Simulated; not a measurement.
# Bi2O4Br, r2SCANh: a self-consistent calculation at fixed positions

Program: an electronic-structure code (development build), plane waves with its own PAW datasets. The cell is a crystal's, with a point defect. It was generated, and needn't be a real material.

## Input

Lengths are in Å, energies in eV and positions fractional. Keys for the starting density, mixing and convergence are left out.

```yaml
crystal:
  lattice:
    - [4.07214, -0.032816, -0.017116]
    - [-0.032816, 3.753512, -0.131596]
    - [-0.04054, -0.311687, 9.356907]
  atoms:
    - { symbol: Bi, position: [0.540974, 0.505093, 0.750234] }
    - { symbol: Bi, position: [0.418028, 0.421266, 0.287056] }
    - { symbol: O, position: [0.457568, 0.088456, 0.830775] }
    - { symbol: O, position: [0.000145, 0.49014, 0.856287] }
    - { symbol: O, position: [0.468194, 0.015788, 0.159736] }
    - { symbol: O, position: [0.012342, 0.529577, 0.187411] }
    - { symbol: Br, position: [0.980008, 0.979118, 0.50305] }
kpoints:
  mp_grid: { grid: [3, 4, 1], shift: [0, 0, 0] }
magnetization:
  spin_polarized: false
scf:
  occupations: { method: fermi_dirac }
hamiltonian:
  pseudopotentials: { kind: paw }
  xc: r2scanh
basis:
  ecutwfc: 500
```

## Result

The hybrid ran on the mesh above. Its free energy and density were then corrected to a 5×5×2 mesh, by adding the change that an r2SCAN run showed between the two meshes.

- Free energy: -29874.3909 eV per cell, -4267.7701 eV per atom (its zero depends on the PAW datasets)
- Valence electrons: 61
- k-points at the start of the run: 7
- Spin: not polarised

Electrons near each atom are the smooth valence density's integral over a sphere (radii in Å: Bi 1.40, O 0.95, Br 1.40). The spheres may overlap, only waves up to 11 Å⁻¹ are summed, and the values aren't ionic charges.

| Atom | Electrons |
|---|---|
| Bi 1 | 13.09 |
| Bi 2 | 13.10 |
| O 3 | 5.72 |
| O 4 | 5.45 |
| O 5 | 5.57 |
| O 6 | 5.51 |
| Br 7 | 6.05 |

Long-wave Fourier components of the smooth valence density, as its integral over the cell times exp(-iG·r), in electrons:

| h k l | d, Å | Re | Im |
|---|---|---|---|
| 0 0 1 | 9.340 | 2.45 | -0.17 |
| 0 0 2 | 4.670 | -25.8 | 5.84 |
| 1 0 0 | 4.072 | -13.7 | -4.59 |
| 0 1 0 | 3.747 | -14.3 | -6.13 |
| 1 0 -1 | 3.745 | 5.04 | 1.06 |
| 1 0 1 | 3.720 | -8.74 | -2.53 |
| 0 1 -1 | 3.562 | -0.33 | 0.11 |
| 0 1 1 | 3.398 | -3.15 | -1.86 |
| 0 0 3 | 3.113 | -15.0 | 0.92 |
| 1 0 -2 | 3.083 | 15.2 | 4.91 |
| 1 0 2 | 3.055 | 18.5 | 1.31 |
| 0 1 -2 | 3.025 | 13.0 | 9.57 |
| 0 1 2 | 2.829 | 19.8 | -0.94 |
| 1 -1 0 | 2.781 | 1.36 | -6.01 |

This state isn't known to be the ground state.
